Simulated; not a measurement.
# Tm2Pt4, a composed functional: a self-consistent calculation at fixed positions

Program: an electronic-structure code (development build), plane waves with its own PAW datasets. The cell matches entry 2310232 of the Crystallography Open Database, at 1.042 times its volume per atom.

## Input

Lengths are in Å, energies in eV and positions fractional. Keys for the starting density, mixing and convergence are left out.

```yaml
crystal:
  lattice:
    - [0.0, 3.83034734, 3.83034734]
    - [3.83034734, 0.0, 3.83034734]
    - [3.83034734, 3.83034734, 0.0]
  atoms:
    - { symbol: Tm, position: [0.0, 0.0, 0.0], spin: 2.0 }
    - { symbol: Tm, position: [0.25, 0.25, 0.25], spin: -2.0 }
    - { symbol: Pt, position: [0.625, 0.625, 0.625], spin: 0.0 }
    - { symbol: Pt, position: [0.125, 0.625, 0.625], spin: 0.0 }
    - { symbol: Pt, position: [0.625, 0.625, 0.125], spin: 0.0 }
    - { symbol: Pt, position: [0.625, 0.125, 0.625], spin: 0.0 }
kpoints:
  mp_grid: { grid: [4, 4, 4], shift: [0, 0, 0] }
magnetization:
  spin_polarized: true
scf:
  occupations: { method: fermi_dirac }
hamiltonian:
  pseudopotentials: { kind: paw }
  xc: { exchange: pbesol, correlation: pbesol, exx: { coeff: 0.41 } }
basis:
  ecutwfc: 420
```

## Result

- Free energy: -75481.2108 eV per cell, -12580.2018 eV per atom (its zero depends on the PAW datasets)
- Energy extrapolated to zero smearing: -75481.2055 eV per cell
- Valence electrons: 118
- k-points at the start of the run: 8
- Spin: collinear
- Total spin moment of the cell: about 0.2 μB

Electrons near each atom are the smooth valence density's integral over a sphere (radii in Å: Tm 1.40, Pt 1.40). The spheres may overlap, only waves up to 11 Å⁻¹ are summed, and the values aren't ionic charges. The spin moments are the program's own, from other spheres that don't overlap.

| Atom | Electrons | Spin moment, μB |
|---|---|---|
| Tm 1 | 20.61 | 2.05 |
| Tm 2 | 20.61 | -1.99 |
| Pt 3 | 17.16 | 0.00 |
| Pt 4 | 17.16 | 0.00 |
| Pt 5 | 17.15 | 0.00 |
| Pt 6 | 17.16 | -0.01 |

Long-wave Fourier components of the smooth valence density, as its integral over the cell times exp(-iG·r), in electrons:

| h k l | d, Å | Re | Im |
|---|---|---|---|
| 0 0 1 | 4.423 | -1.49 | 1.49 |
| 0 1 0 | 4.423 | -1.49 | 1.49 |
| 1 0 0 | 4.423 | -1.49 | 1.49 |
| 1 1 1 | 4.423 | -1.49 | -1.49 |
| 0 1 -1 | 2.708 | 29.0 | 0.00 |
| 1 0 -1 | 2.708 | 29.0 | 0.00 |
| 1 1 2 | 2.708 | 29.0 | 0.00 |
| 1 2 1 | 2.708 | 29.0 | 0.00 |
| 1 -1 0 | 2.708 | 29.0 | 0.00 |
| 2 1 1 | 2.708 | 29.0 | 0.00 |
| 0 1 2 | 2.310 | 24.3 | 24.3 |
| 0 2 1 | 2.310 | 24.3 | 24.3 |
| 1 0 2 | 2.310 | 24.3 | 24.3 |
| 1 1 -1 | 2.310 | 24.3 | -24.3 |

This state isn't known to be the ground state. An open f shell has many self-consistent states, and a run often ends in a higher one.
